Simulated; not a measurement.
# Tl2Au2Zn2Se6, r2SCAN with spin-orbit coupling: a self-consistent calculation at fixed positions

Program: an electronic-structure code (development build), plane waves with its own PAW datasets. The cell is a known structure type with other elements put in, at an estimated volume. It was generated, and needn't be a real material.

## Input

Lengths are in Å, energies in eV and positions fractional. Keys for the starting density, mixing and convergence are left out.

```yaml
crystal:
  lattice:
    - [6.087807, 3.5649, 0.0]
    - [6.087807, -3.5649, 0.0]
    - [-1.926458, -3.5649, -7.156236]
  atoms:
    - { symbol: Tl, position: [0.0527, 0.28499, 0.76771] }
    - { symbol: Tl, position: [0.9473, 0.71501, 0.23229] }
    - { symbol: Au, position: [0.2386, 0.7614, 0.0] }
    - { symbol: Au, position: [0.7614, 0.2386, 0.0] }
    - { symbol: Zn, position: [0.3787, 0.0303, 0.3484] }
    - { symbol: Zn, position: [0.6213, 0.9697, 0.6516] }
    - { symbol: Se, position: [0.42261, 0.2355, 0.18711] }
    - { symbol: Se, position: [0.57739, 0.7645, 0.81289] }
    - { symbol: Se, position: [0.99352, 0.80697, 0.67271] }
    - { symbol: Se, position: [0.52032, 0.67919, 0.32729] }
    - { symbol: Se, position: [0.00648, 0.19303, 0.32729] }
    - { symbol: Se, position: [0.47968, 0.32081, 0.67271] }
kpoints:
  mp_grid: { grid: [4, 3, 3], shift: [0.0, 0.5, 0.0] }
magnetization:
  noncollinear: true
  spin_orbit: true
scf:
  occupations: { method: methfessel_paxton, width: 0.0347 }
hamiltonian:
  pseudopotentials: { kind: paw_fr }
  xc: r2scan
basis:
  ecutwfc: 500
```

## Result

- Free energy: -88623.2584 eV per cell, -7385.2715 eV per atom (its zero depends on the PAW datasets)
- Energy extrapolated to zero smearing: -88623.2586 eV per cell
- Valence electrons: 184
- k-points at the start of the run: 19
- Spin: spinor wavefunctions, with every site's spin moment under 0.01 μB

Electrons near each atom are the smooth valence density's integral over a sphere (radii in Å: Tl 1.40, Au 1.40, Zn 1.40, Se 1.40). The spheres may overlap, only waves up to 11 Å⁻¹ are summed, and the values aren't ionic charges.

| Atom | Electrons |
|---|---|
| Tl 1 | 11.14 |
| Tl 2 | 11.14 |
| Au 3 | 17.85 |
| Au 4 | 17.85 |
| Zn 5 | 12.07 |
| Zn 6 | 12.07 |
| Se 7 | 15.00 |
| Se 8 | 15.00 |
| Se 9 | 15.09 |
| Se 10 | 15.09 |
| Se 11 | 15.09 |
| Se 12 | 15.09 |

Long-wave Fourier components of the smooth valence density, as its integral over the cell times exp(-iG·r), in electrons:

| h k l | d, Å | Re | Im |
|---|---|---|---|
| 0 0 1 | 7.156 | 8.06 | 0.00 |
| 0 1 0 | 5.903 | 19.0 | 0.00 |
| 1 0 -1 | 5.903 | 19.0 | 0.00 |
| 1 1 0 | 5.878 | 6.14 | 0.00 |
| 0 1 1 | 5.355 | -17.9 | 0.00 |
| 1 0 0 | 5.355 | -17.9 | 0.00 |
| 1 1 -1 | 5.263 | 43.9 | 0.00 |
| 1 1 1 | 4.055 | 7.75 | 0.00 |
| 0 1 -1 | 4.030 | 2.51 | 0.00 |
| 1 0 -2 | 4.030 | 2.51 | 0.00 |
| 0 0 2 | 3.578 | -39.1 | 0.00 |
| 1 -1 -1 | 3.565 | -15.6 | 0.00 |
| 1 0 1 | 3.533 | -10.6 | 0.00 |
| 0 1 2 | 3.533 | -10.6 | 0.00 |

A later search on this cell and these settings reached a state 2.9 meV per atom lower, so the state above isn't the ground state.
